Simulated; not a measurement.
# O8As4Rb4, PBE: a self-consistent calculation at fixed positions

Program: an electronic-structure code (development build), plane waves with its own PAW datasets. The cell is strained, with displaced atoms. It was generated, and needn't be a real material.

## Input

Lengths are in Å, energies in eV and positions fractional. Keys for the starting density, mixing and convergence are left out.

```yaml
crystal:
  lattice:
    - [7.282988, 0.034906, -0.031852]
    - [0.037083, 7.678258, -0.043932]
    - [-0.023619, -0.030665, 5.400522]
  atoms:
    - { symbol: O, position: [0.260599, 0.032438, 0.237124] }
    - { symbol: O, position: [0.723618, 0.958257, 0.755941] }
    - { symbol: O, position: [0.256347, 0.459026, 0.749876] }
    - { symbol: O, position: [0.741037, 0.549911, 0.246222] }
    - { symbol: As, position: [0.135786, 0.860159, 0.262311] }
    - { symbol: As, position: [0.862744, 0.126915, 0.742718] }
    - { symbol: As, position: [0.155505, 0.64133, 0.758504] }
    - { symbol: As, position: [0.855271, 0.362336, 0.252147] }
    - { symbol: Rb, position: [0.365834, 0.387053, 0.237771] }
    - { symbol: Rb, position: [0.63569, 0.602566, 0.755422] }
    - { symbol: Rb, position: [0.354471, 0.103549, 0.737748] }
    - { symbol: Rb, position: [0.642767, 0.899886, 0.254548] }
    - { symbol: O, position: [0.256391, 0.759161, 0.996078] }
    - { symbol: O, position: [0.742978, 0.252015, 0.499843] }
    - { symbol: O, position: [0.729183, 0.250251, 0.993842] }
    - { symbol: O, position: [0.26252, 0.753822, 0.503035] }
kpoints:
  mp_grid: { grid: [3, 3, 4], shift: [0.0, 0.0, 0.5] }
magnetization:
  spin_polarized: false
scf:
  occupations: { method: fermi_dirac }
  lower_state_search: "off"
hamiltonian:
  pseudopotentials: { kind: paw }
  xc: pbe
basis:
  ecutwfc: 420
```

## Result

- Free energy: -37036.2138 eV per cell, -2314.7634 eV per atom (its zero depends on the PAW datasets)
- Energy extrapolated to zero smearing: -37036.2138 eV per cell
- Valence electrons: 144
- k-points at the start of the run: 18
- Spin: not polarised

Electrons near each atom are the smooth valence density's integral over a sphere (radii in Å: O 0.95, As 1.40, Rb 1.40). The spheres may overlap, only waves up to 11 Å⁻¹ are summed, and the values aren't ionic charges.

| Atom | Electrons |
|---|---|
| O 1 | 5.84 |
| O 2 | 5.79 |
| O 3 | 5.90 |
| O 4 | 5.79 |
| As 5 | 15.66 |
| As 6 | 15.26 |
| As 7 | 16.17 |
| As 8 | 15.46 |
| Rb 9 | 7.49 |
| Rb 10 | 7.50 |
| Rb 11 | 7.50 |
| Rb 12 | 7.50 |
| O 13 | 5.84 |
| O 14 | 5.79 |
| O 15 | 5.71 |
| O 16 | 5.81 |

Long-wave Fourier components of the smooth valence density, as the integral over the cell of the density times exp(-iG·r), in electrons:

| h k l | d, Å | Re | Im |
|---|---|---|---|
| 0 1 0 | 7.678 | 1.67 | 1.09 |
| 1 0 0 | 7.282 | 11.0 | -0.56 |
| 0 0 1 | 5.400 | -0.21 | 0.50 |
| 1 1 0 | 5.309 | 34.7 | 0.45 |
| 1 -1 0 | 5.259 | -32.6 | -0.58 |
| 0 1 -1 | 4.441 | -1.04 | -0.17 |
| 0 1 1 | 4.394 | -2.06 | 0.68 |
| 1 0 -1 | 4.356 | -2.96 | 0.61 |
| 1 0 1 | 4.320 | 0.78 | -1.53 |
| 0 2 0 | 3.839 | -3.54 | 0.99 |
| 1 1 -1 | 3.813 | 27.4 | -0.02 |
| 1 -1 1 | 3.770 | -30.4 | -0.40 |
| 1 -1 -1 | 3.765 | 31.3 | -0.42 |
| 1 1 1 | 3.759 | -29.1 | 2.24 |

This state isn't known to be the ground state.
